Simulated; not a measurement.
# O, PBE: a self-consistent calculation at fixed positions

Program: an electronic-structure code (development build), plane waves with its own PAW datasets. The system is an isolated atom, molecule or cluster in a periodic box.

## Input

Lengths are in Å, energies in eV and positions fractional. Keys for the starting density, mixing and convergence are left out.

```yaml
crystal:
  lattice:
    - [8.642924, 0.0, 0.0]
    - [0.0, 8.850808, 0.0]
    - [0.0, 0.0, 10.584554]
  atoms:
    - { symbol: O, position: [0.307365, 0.89075, 0.504965] }
kpoints:
  mp_grid: { grid: [1, 1, 1], shift: [0.0, 0.0, 0.0] }
magnetization:
  spin_polarized: false
scf:
  occupations: { method: methfessel_paxton, width: 0.0314 }
  lower_state_search: "off"
hamiltonian:
  pseudopotentials: { kind: paw }
  xc: pbe
basis:
  ecutwfc: 420
```

## Result

- Free energy: -559.9807 eV per cell, -559.9807 eV per atom (its zero depends on the PAW datasets)
- Energy extrapolated to zero smearing: -559.9748 eV per cell
- Valence electrons: 6
- k-points at the start of the run: 1
- Spin: not polarised

Electrons near each atom are the smooth valence density's integral over a sphere (radii in Å: O 0.95). The spheres may overlap, only waves up to 11 Å⁻¹ are summed, and the values aren't ionic charges.

| Atom | Electrons |
|---|---|
| O 1 | 5.00 |

Long-wave Fourier components of the smooth valence density, as its integral over the cell times exp(-iG·r), in electrons:

| h k l | d, Å | Re | Im |
|---|---|---|---|
| 0 0 1 | 10.585 | -5.81 | 0.18 |
| 0 1 0 | 8.851 | 4.44 | 3.63 |
| 1 0 0 | 8.643 | -2.02 | -5.35 |
| 0 1 1 | 6.790 | -4.41 | -3.39 |
| 0 1 -1 | 6.790 | -4.19 | -3.66 |
| 1 0 1 | 6.695 | 2.12 | 5.13 |
| 1 0 -1 | 6.695 | 1.79 | 5.25 |
| 1 1 0 | 6.184 | 1.75 | -5.19 |
| 1 -1 0 | 6.184 | -4.74 | -2.74 |
| 1 1 1 | 5.339 | -1.54 | 5.08 |
| 1 1 -1 | 5.339 | -1.86 | 4.97 |
| 1 -1 1 | 5.339 | 4.68 | 2.51 |
| 1 -1 -1 | 5.339 | 4.51 | 2.80 |
| 0 0 2 | 5.292 | 5.29 | -0.33 |

This state isn't known to be the ground state.
